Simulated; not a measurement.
# OHCl, LC-ωPBE: a self-consistent calculation at fixed positions

Program: an electronic-structure code (development build), plane waves with its own PAW datasets. The system is an isolated atom, molecule or cluster in a periodic box.

## Input

Lengths are in Å, energies in eV and positions fractional. Keys for the starting density, mixing and convergence are left out.

```yaml
crystal:
  lattice:
    - [9.30441, 0.0, 0.0]
    - [0.0, 9.405964, 0.0]
    - [0.0, 0.0, 10.660724]
  atoms:
    - { symbol: O, position: [0.521766392, 0.461419473, 0.43916598], spin: 0.5 }
    - { symbol: H, position: [0.462354859, 0.538580527, 0.404109633] }
    - { symbol: Cl, position: [0.537645141, 0.500417789, 0.595890367], spin: 0.5 }
kpoints:
  mp_grid: { grid: [1, 1, 1], shift: [0, 0, 0] }
magnetization:
  spin_polarized: true
scf:
  occupations: { method: fermi_dirac }
hamiltonian:
  pseudopotentials: { kind: paw }
  xc: lc_wpbe
basis:
  ecutwfc: 420
total_charge: 1
```

## Result

- Free energy: -1654.4569 eV per cell, -551.4856 eV per atom (its zero depends on the PAW datasets)
- Energy extrapolated to zero smearing: -1654.4569 eV per cell
- Valence electrons: 13
- k-points at the start of the run: 1
- Spin: collinear
- Total spin moment of the cell: about 1.0 μB

Electrons near each atom are the smooth valence density's integral over a sphere (radii in Å: O 0.95, H 0.66, Cl 1.28). The spheres may overlap, only waves up to 11 Å⁻¹ are summed, and the values aren't ionic charges. The spin moments are the program's own, from other spheres that don't overlap.

| Atom | Electrons | Spin moment, μB |
|---|---|---|
| O 1 | 5.62 | 0.17 |
| H 2 | 0.97 | 0.00 |
| Cl 3 | 6.01 | 0.26 |

Long-wave Fourier components of the smooth valence density, as its integral over the cell times exp(-iG·r), in electrons:

| h k l | d, Å | Re | Im |
|---|---|---|---|
| 0 0 1 | 10.661 | -11.0 | 0.90 |
| 0 1 0 | 9.406 | -12.1 | -1.26 |
| 1 0 0 | 9.304 | -12.1 | 2.05 |
| 0 1 1 | 7.053 | 9.79 | 0.32 |
| 0 1 -1 | 7.053 | 10.7 | 1.95 |
| 1 0 1 | 7.010 | 9.71 | -2.39 |
| 1 0 -1 | 7.010 | 10.7 | -1.01 |
| 1 1 0 | 6.615 | 11.5 | -0.72 |
| 1 -1 0 | 6.615 | 11.1 | -3.10 |
| 1 1 1 | 5.621 | -8.85 | 1.08 |
| 1 1 -1 | 5.621 | -10.6 | -0.06 |
| 1 -1 1 | 5.621 | -9.31 | 3.35 |
| 1 -1 -1 | 5.621 | -9.38 | 1.98 |
| 0 0 2 | 5.330 | 6.07 | -0.62 |

This state isn't known to be the ground state.
